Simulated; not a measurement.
# Fe2Mn2N2, a composed functional: a self-consistent calculation at fixed positions

Program: an electronic-structure code (development build), plane waves with its own PAW datasets. The cell is a known structure type with other elements put in, at an estimated volume. It was generated, and needn't be a real material.

## Input

Lengths are in Å, energies in eV and positions fractional. Keys for the starting density, mixing and convergence are left out.

```yaml
crystal:
  lattice:
    - [2.92941, 0.0, 0.0]
    - [0.0, 2.92941, 0.0]
    - [0.0, 0.0, 7.416228]
  atoms:
    - { symbol: Fe, position: [0.0, 0.5, 0.9] }
    - { symbol: Fe, position: [0.5, 0.0, 0.1] }
    - { symbol: Mn, position: [0.0, 0.5, 0.335] }
    - { symbol: Mn, position: [0.5, 0.0, 0.665] }
    - { symbol: "N", position: [0.0, 0.5, 0.617] }
    - { symbol: "N", position: [0.5, 0.0, 0.383] }
kpoints:
  mp_grid: { grid: [4, 4, 2], shift: [0, 0, 0] }
magnetization:
  spin_polarized: false
scf:
  occupations: { method: cold, width: 0.0668 }
hamiltonian:
  pseudopotentials: { kind: paw }
  xc:
    exchange: pbe
    correlation: pbe
    exx: { coeff: 0.239, omega: 0.118 }
basis:
  ecutwfc: 420
```

## Result

The hybrid ran on the mesh above. Its free energy and density were then corrected to a 6×6×3 mesh, by adding the change that a PBE run showed between the two meshes.

- Free energy: -17512.8359 eV per cell, -2918.8060 eV per atom (its zero depends on the PAW datasets)
- Valence electrons: 72
- k-points at the start of the run: 12
- Spin: not polarised

Electrons near each atom are the smooth valence density's integral over a sphere (radii in Å: Fe 1.40, Mn 1.40, N 1.02). The spheres may overlap, only waves up to 11 Å⁻¹ are summed, and the values aren't ionic charges.

| Atom | Electrons |
|---|---|
| Fe 1 | 15.69 |
| Fe 2 | 15.69 |
| Mn 3 | 14.87 |
| Mn 4 | 14.87 |
| N 5 | 4.86 |
| N 6 | 4.86 |

Long-wave Fourier components of the smooth valence density, as its integral over the cell times exp(-iG·r), in electrons:

| h k l | d, Å | Re | Im |
|---|---|---|---|
| 0 0 1 | 7.416 | 3.16 | 0.00 |
| 0 0 2 | 3.708 | -2.40 | 0.00 |
| 0 1 1 | 2.725 | 0.00 | 0.04 |
| 0 1 -1 | 2.725 | 0.00 | -0.04 |
| 1 0 1 | 2.725 | 0.00 | -0.04 |
| 1 0 -1 | 2.725 | 0.00 | 0.04 |
| 0 0 3 | 2.472 | 14.8 | 0.00 |
| 0 1 2 | 2.299 | 0.00 | -27.8 |
| 0 1 -2 | 2.299 | 0.00 | 27.8 |
| 1 0 2 | 2.299 | 0.00 | 27.8 |
| 1 0 -2 | 2.299 | 0.00 | -27.8 |
| 1 1 0 | 2.071 | -37.1 | 0.00 |
| 1 -1 0 | 2.071 | -37.1 | 0.00 |
| 1 1 1 | 1.995 | -2.85 | 0.00 |

This state isn't known to be the ground state.
